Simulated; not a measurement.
# Ni8P4Yb2, a composed functional: a self-consistent calculation at fixed positions

Program: an electronic-structure code (development build), plane waves with its own PAW datasets. The cell is strained, with displaced atoms. It was generated, and needn't be a real material.

## Input

Lengths are in Å, energies in eV and positions fractional. Keys for the starting density, mixing and convergence are left out.

```yaml
crystal:
  lattice:
    - [6.920905, -0.02165, -0.129355]
    - [-0.02165, 6.814866, 0.094515]
    - [-0.06581, 0.048085, 3.654308]
  atoms:
    - { symbol: Ni, position: [0.338917, 0.075153, 0.983343] }
    - { symbol: Ni, position: [0.438486, 0.825245, 0.461964] }
    - { symbol: Ni, position: [0.631568, 0.87682, 0.970837] }
    - { symbol: Ni, position: [0.585362, 0.14978, 0.45413] }
    - { symbol: Ni, position: [0.836315, 0.40849, 0.458473] }
    - { symbol: Ni, position: [0.936498, 0.652168, 0.926518] }
    - { symbol: Ni, position: [0.148606, 0.57039, 0.49868] }
    - { symbol: Ni, position: [0.096275, 0.31961, 0.039404] }
    - { symbol: P, position: [0.204048, 0.782142, 0.98286] }
    - { symbol: P, position: [0.710039, 0.743056, 0.491243] }
    - { symbol: P, position: [0.794246, 0.209134, 0.945175] }
    - { symbol: P, position: [0.270986, 0.331422, 0.568079] }
    - { symbol: Yb, position: [0.00954, 0.015425, 0.531488] }
    - { symbol: Yb, position: [0.49409, 0.493933, 0.001264] }
kpoints:
  mp_grid: { grid: [3, 3, 5], shift: [0.0, 0.5, 0.0] }
magnetization:
  spin_polarized: false
scf:
  occupations: { method: fermi_dirac, width: 0.0178 }
  lower_state_search: "off"
hamiltonian:
  pseudopotentials: { kind: paw }
  xc:
    exchange: { pbe: { weight: 1.0, kappa: 0.636, mu: 0.1959 } }
    correlation: { pbe: { weight: 1.0, beta: 0.0528 } }
basis:
  ecutwfc: 420
```

## Result

- Free energy: -77199.7811 eV per cell, -5514.2701 eV per atom (its zero depends on the PAW datasets)
- Energy extrapolated to zero smearing: -77199.7748 eV per cell
- Valence electrons: 212
- k-points at the start of the run: 23
- Spin: not polarised

Electrons near each atom are the smooth valence density's integral over a sphere (radii in Å: Ni 1.38, P 1.39, Yb 1.40). The spheres may overlap, only waves up to 11 Å⁻¹ are summed, and the values aren't ionic charges.

| Atom | Electrons |
|---|---|
| Ni 1 | 18.08 |
| Ni 2 | 18.48 |
| Ni 3 | 18.46 |
| Ni 4 | 17.97 |
| Ni 5 | 18.10 |
| Ni 6 | 18.25 |
| Ni 7 | 18.66 |
| Ni 8 | 18.42 |
| P 9 | 5.31 |
| P 10 | 5.70 |
| P 11 | 5.08 |
| P 12 | 5.98 |
| Yb 13 | 22.36 |
| Yb 14 | 22.38 |

Long-wave Fourier components of the smooth valence density, as its integral over the cell times exp(-iG·r), in electrons:

| h k l | d, Å | Re | Im |
|---|---|---|---|
| 1 0 0 | 6.917 | -1.64 | -4.02 |
| 0 1 0 | 6.813 | -1.99 | -0.35 |
| 1 -1 0 | 4.868 | -15.8 | 7.76 |
| 1 1 0 | 4.840 | -21.5 | -7.68 |
| 0 0 1 | 3.651 | -0.38 | 1.12 |
| 2 0 0 | 3.459 | 41.3 | -9.65 |
| 0 2 0 | 3.406 | 24.3 | -0.33 |
| 1 0 -1 | 3.279 | -16.7 | -15.4 |
| 0 1 1 | 3.255 | -22.6 | 5.66 |
| 0 1 -1 | 3.183 | -2.57 | -1.50 |
| 1 0 1 | 3.182 | -17.4 | 2.17 |
| 2 -1 0 | 3.091 | 11.2 | -11.9 |
| 2 1 0 | 3.077 | -3.70 | 4.97 |
| 1 -2 0 | 3.063 | 16.4 | 3.14 |

This state isn't known to be the ground state.
